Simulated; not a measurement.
# Bi2O4Br2Sr2, revPBE: a self-consistent calculation at fixed positions

Program: an electronic-structure code (development build), plane waves with its own PAW datasets. The cell is a known structure type with other elements put in, at an estimated volume, with no exact symmetry. It was generated, and needn't be a real material.

## Input

Lengths are in Å, energies in eV and positions fractional. Keys for the starting density, mixing and convergence are left out.

```yaml
crystal:
  lattice:
    - [5.85499695, -0.01867301, 0.05264953]
    - [2.94825782, -6.3542356, -0.19708691]
    - [-0.05153976, -0.19671297, -5.77392476]
  atoms:
    - { symbol: Bi, position: [0.086299, 0.830201, 0.757115] }
    - { symbol: Bi, position: [0.915691, 0.164748, 0.23341] }
    - { symbol: O, position: [0.244136, 0.007054, 0.993338] }
    - { symbol: O, position: [0.75215, 0.998983, 0.494284] }
    - { symbol: O, position: [0.756002, 0.005447, 0.005407] }
    - { symbol: O, position: [0.246298, 0.989837, 0.500813] }
    - { symbol: Br, position: [0.740966, 0.520043, 0.752057] }
    - { symbol: Br, position: [0.252441, 0.483552, 0.24663] }
    - { symbol: Sr, position: [0.389386, 0.219699, 0.765233] }
    - { symbol: Sr, position: [0.600519, 0.794669, 0.262151] }
kpoints:
  mp_grid: { grid: [4, 3, 3], shift: [0.5, 0.5, 0.5] }
magnetization:
  spin_polarized: false
scf:
  occupations: { method: fermi_dirac }
  lower_state_search: "off"
hamiltonian:
  pseudopotentials: { kind: paw }
  xc: revpbe
basis:
  ecutwfc: 420
```

## Result

- Free energy: -39772.3873 eV per cell, -3977.2387 eV per atom (its zero depends on the PAW datasets)
- Energy extrapolated to zero smearing: -39772.3873 eV per cell
- Valence electrons: 88
- k-points at the start of the run: 18
- Spin: not polarised

Electrons near each atom are the smooth valence density's integral over a sphere (radii in Å: Bi 1.40, O 0.95, Br 1.40, Sr 1.40). The spheres may overlap, only waves up to 11 Å⁻¹ are summed, and the values aren't ionic charges.

| Atom | Electrons |
|---|---|
| Bi 1 | 12.66 |
| Bi 2 | 12.70 |
| O 3 | 5.65 |
| O 4 | 5.62 |
| O 5 | 5.66 |
| O 6 | 5.63 |
| Br 7 | 6.11 |
| Br 8 | 6.11 |
| Sr 9 | 8.09 |
| Sr 10 | 8.11 |

Long-wave Fourier components of the smooth valence density, as the integral over the cell of the density times exp(-iG·r), in electrons:

| h k l | d, Å | Re | Im |
|---|---|---|---|
| 0 1 0 | 6.333 | 27.7 | 0.11 |
| 0 0 1 | 5.763 | 2.11 | -0.11 |
| 1 1 0 | 5.329 | 8.78 | 0.34 |
| 1 0 0 | 5.299 | 8.65 | -0.48 |
| 0 1 1 | 4.418 | -6.11 | -3.40 |
| 0 1 -1 | 4.123 | 7.03 | -1.43 |
| 1 0 -1 | 3.992 | -8.23 | -0.45 |
| 1 1 1 | 3.937 | -7.10 | 0.51 |
| 1 1 -1 | 3.888 | 9.12 | 0.26 |
| 1 0 1 | 3.815 | 10.8 | -0.36 |
| 1 2 0 | 3.437 | 6.81 | -0.26 |
| 1 -1 0 | 3.413 | 5.31 | 0.43 |
| 0 2 0 | 3.167 | 7.54 | 0.33 |
| 1 -1 -1 | 3.026 | -30.2 | -0.73 |

This state isn't known to be the ground state.
